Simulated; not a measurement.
# Cs2Y2Cd2Se6, a composed functional: a self-consistent calculation at fixed positions

Program: an electronic-structure code (development build), plane waves with its own PAW datasets. The cell is disordered. It was generated, and needn't be a real material.

## Input

Lengths are in Å, energies in eV and positions fractional. Keys for the starting density, mixing and convergence are left out.

```yaml
crystal:
  lattice:
    - [8.113278, -0.862211, 1.407585]
    - [0.782152, 7.610708, -0.685853]
    - [0.632665, -0.953217, 6.618955]
  atoms:
    - { symbol: Cs, position: [0.05509, 0.109296, 0.633803] }
    - { symbol: Cs, position: [0.460328, 0.21384, 0.006247] }
    - { symbol: "Y", position: [0.498366, 0.72846, 0.189771] }
    - { symbol: "Y", position: [0.097893, 0.545835, 0.416009] }
    - { symbol: Cd, position: [0.895013, 0.561283, 0.9156] }
    - { symbol: Cd, position: [0.719925, 0.802867, 0.732435] }
    - { symbol: Se, position: [0.388624, 0.810243, 0.686522] }
    - { symbol: Se, position: [0.492154, 0.113037, 0.470549] }
    - { symbol: Se, position: [0.648602, 0.417515, 0.413728] }
    - { symbol: Se, position: [0.174318, 0.732653, 0.032587] }
    - { symbol: Se, position: [0.935604, 0.060864, 0.160135] }
    - { symbol: Se, position: [0.333212, 0.451888, 0.678815] }
kpoints:
  mp_grid: { grid: [3, 3, 3], shift: [0.5, 0.5, 0.5] }
magnetization:
  spin_polarized: false
scf:
  occupations: { method: gaussian, width: 0.0246 }
  lower_state_search: "off"
hamiltonian:
  pseudopotentials: { kind: paw }
  xc: { exchange: r2scan, correlation: pbe }
basis:
  ecutwfc: 500
```

## Result

- Free energy: -68493.1300 eV per cell, -5707.7608 eV per atom (its zero depends on the PAW datasets)
- Energy extrapolated to zero smearing: -68493.1289 eV per cell
- Valence electrons: 176
- k-points at the start of the run: 14
- Spin: not polarised

Electrons near each atom are the smooth valence density's integral over a sphere (radii in Å: Cs 1.40, Y 1.40, Cd 1.40, Se 1.40). The spheres may overlap, only waves up to 11 Å⁻¹ are summed, and the values aren't ionic charges.

| Atom | Electrons |
|---|---|
| Cs 1 | 6.72 |
| Cs 2 | 6.71 |
| Y 3 | 8.64 |
| Y 4 | 8.63 |
| Cd 5 | 18.65 |
| Cd 6 | 18.64 |
| Se 7 | 14.94 |
| Se 8 | 14.92 |
| Se 9 | 14.83 |
| Se 10 | 14.94 |
| Se 11 | 14.77 |
| Se 12 | 14.89 |

Long-wave Fourier components of the smooth valence density, as its integral over the cell times exp(-iG·r), in electrons:

| h k l | d, Å | Re | Im |
|---|---|---|---|
| 1 0 0 | 7.953 | -12.8 | 1.22 |
| 0 1 0 | 7.488 | -11.9 | 26.1 |
| 0 0 1 | 6.297 | -5.20 | 20.2 |
| 1 0 1 | 5.778 | 39.2 | -7.15 |
| 1 1 0 | 5.577 | -2.41 | 7.63 |
| 0 1 -1 | 5.454 | 22.7 | 31.8 |
| 1 -1 0 | 5.335 | -8.09 | -2.29 |
| 1 -1 1 | 5.010 | -14.3 | 5.45 |
| 1 0 -1 | 4.381 | 30.9 | 10.6 |
| 0 1 1 | 4.365 | -23.5 | 14.6 |
| 1 1 1 | 4.236 | 3.36 | -32.8 |
| 1 1 -1 | 4.117 | 3.14 | 30.7 |
| 2 0 0 | 3.977 | 11.8 | 14.1 |
| 2 0 1 | 3.884 | -26.9 | -9.73 |

This state isn't known to be the ground state.
